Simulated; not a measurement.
# ErBi2, PBE: a self-consistent calculation at fixed positions

Program: an electronic-structure code (development build), plane waves with its own PAW datasets. The cell is a known structure type with other elements put in, then strained and with its atoms displaced. It was generated, and needn't be a real material.

## Input

Lengths are in Å, energies in eV and positions fractional. Keys for the starting density, mixing and convergence are left out.

```yaml
crystal:
  lattice:
    - [5.383679, 0.030818, 0.050206]
    - [-2.66515, 4.638983, -0.010406]
    - [0.032498, 0.010985, 3.483658]
  atoms:
    - { symbol: Er, position: [0.979335, 0.979913, 0.002155] }
    - { symbol: Bi, position: [0.344512, 0.678741, 0.473069] }
    - { symbol: Bi, position: [0.648915, 0.325522, 0.481294] }
kpoints:
  mp_grid: { grid: [4, 4, 5], shift: [0.0, 0.0, 0.5] }
magnetization:
  spin_polarized: true
scf:
  occupations: { method: fermi_dirac, width: 0.0364 }
hamiltonian:
  pseudopotentials: { kind: paw }
  xc: pbe
basis:
  ecutwfc: 420
```

## Result

- Free energy: -36881.0718 eV per cell, -12293.6906 eV per atom (its zero depends on the PAW datasets)
- Energy extrapolated to zero smearing: -36881.0542 eV per cell
- Valence electrons: 52
- k-points at the start of the run: 42
- Spin: collinear
- Total spin moment of the cell: about 2.4 μB

Electrons near each atom are the smooth valence density's integral over a sphere (radii in Å: Er 1.40, Bi 1.40). The spheres may overlap, only waves up to 11 Å⁻¹ are summed, and the values aren't ionic charges. The spin moments are the program's own, from other spheres that don't overlap.

| Atom | Electrons | Spin moment, μB |
|---|---|---|
| Er 1 | 19.90 | 2.40 |
| Bi 2 | 12.91 | -0.01 |
| Bi 3 | 12.90 | 0.00 |

Long-wave Fourier components of the smooth valence density, as its integral over the cell times exp(-iG·r), in electrons:

| h k l | d, Å | Re | Im |
|---|---|---|---|
| 1 0 0 | 4.683 | 4.87 | 2.07 |
| 0 1 0 | 4.654 | 7.83 | 2.40 |
| 1 -1 0 | 4.637 | 7.30 | -0.30 |
| 0 0 1 | 3.483 | -2.34 | -2.83 |
| 1 0 1 | 2.821 | 21.8 | 2.94 |
| 1 -1 1 | 2.802 | 21.0 | 1.14 |
| 0 1 1 | 2.797 | 20.5 | 2.43 |
| 0 1 -1 | 2.780 | 19.6 | 0.98 |
| 1 0 -1 | 2.769 | 22.1 | 0.92 |
| 1 -1 -1 | 2.768 | 20.1 | -0.46 |
| 1 1 0 | 2.701 | 26.8 | 3.52 |
| 2 -1 0 | 2.691 | 27.1 | 2.54 |
| 1 -2 0 | 2.675 | 27.1 | -0.99 |
| 2 0 0 | 2.341 | 7.78 | 2.93 |

This state isn't known to be the ground state. An open f shell has many self-consistent states, and a run often ends in a higher one.
